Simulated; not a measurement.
# LuSb2Co3, r2SCAN: a self-consistent calculation at fixed positions

Program: an electronic-structure code (development build), plane waves with its own PAW datasets. The cell is a known structure type with other elements put in, at an estimated volume. It was generated, and needn't be a real material.

## Input

Lengths are in Å, energies in eV and positions fractional. Keys for the starting density, mixing and convergence are left out.

```yaml
crystal:
  lattice:
    - [5.888506, 0.0, 0.0]
    - [-2.944253, 5.099596, 0.0]
    - [0.0, 0.0, 3.603875]
  atoms:
    - { symbol: Lu, position: [0.0, 0.0, 0.0] }
    - { symbol: Sb, position: [0.3333, 0.6667, 0.0] }
    - { symbol: Sb, position: [0.6666, 0.3333, 0.0] }
    - { symbol: Co, position: [0.5, 0.0, 0.5] }
    - { symbol: Co, position: [0.5, 0.5, 0.5] }
    - { symbol: Co, position: [0.0, 0.5, 0.5] }
kpoints:
  mp_grid: { grid: [4, 4, 5], shift: [0.0, 0.0, 0.5] }
magnetization:
  spin_polarized: false
scf:
  occupations: { method: fermi_dirac }
  lower_state_search: "off"
hamiltonian:
  pseudopotentials: { kind: paw }
  xc: r2scan
basis:
  ecutwfc: 500
```

## Result

- Free energy: -43135.9760 eV per cell, -7189.3293 eV per atom (its zero depends on the PAW datasets)
- Energy extrapolated to zero smearing: -43135.8933 eV per cell
- Valence electrons: 106
- k-points at the start of the run: 21
- Spin: not polarised

Electrons near each atom are the smooth valence density's integral over a sphere (radii in Å: Lu 1.40, Sb 1.40, Co 1.39). The spheres may overlap, only waves up to 11 Å⁻¹ are summed, and the values aren't ionic charges.

| Atom | Electrons |
|---|---|
| Lu 1 | 22.53 |
| Sb 2 | 13.51 |
| Sb 3 | 13.51 |
| Co 4 | 16.85 |
| Co 5 | 16.85 |
| Co 6 | 16.85 |

Long-wave Fourier components of the smooth valence density, as its integral over the cell times exp(-iG·r), in electrons:

| h k l | d, Å | Re | Im |
|---|---|---|---|
| 0 1 0 | 5.100 | -6.02 | 0.00 |
| 1 0 0 | 5.100 | -6.02 | 0.00 |
| 1 -1 0 | 5.100 | -6.02 | 0.00 |
| 0 0 1 | 3.604 | -2.28 | 0.00 |
| 1 1 0 | 2.944 | 21.7 | 0.01 |
| 1 -2 0 | 2.944 | 21.7 | 0.01 |
| 2 -1 0 | 2.944 | 21.7 | 0.01 |
| 0 1 1 | 2.943 | 20.7 | 0.00 |
| 0 1 -1 | 2.943 | 20.7 | 0.00 |
| 1 0 1 | 2.943 | 20.6 | 0.00 |
| 1 0 -1 | 2.943 | 20.6 | 0.00 |
| 1 -1 1 | 2.943 | 20.6 | 0.00 |
| 1 -1 -1 | 2.943 | 20.6 | 0.00 |
| 0 2 0 | 2.550 | 42.2 | 0.00 |

This state isn't known to be the ground state.
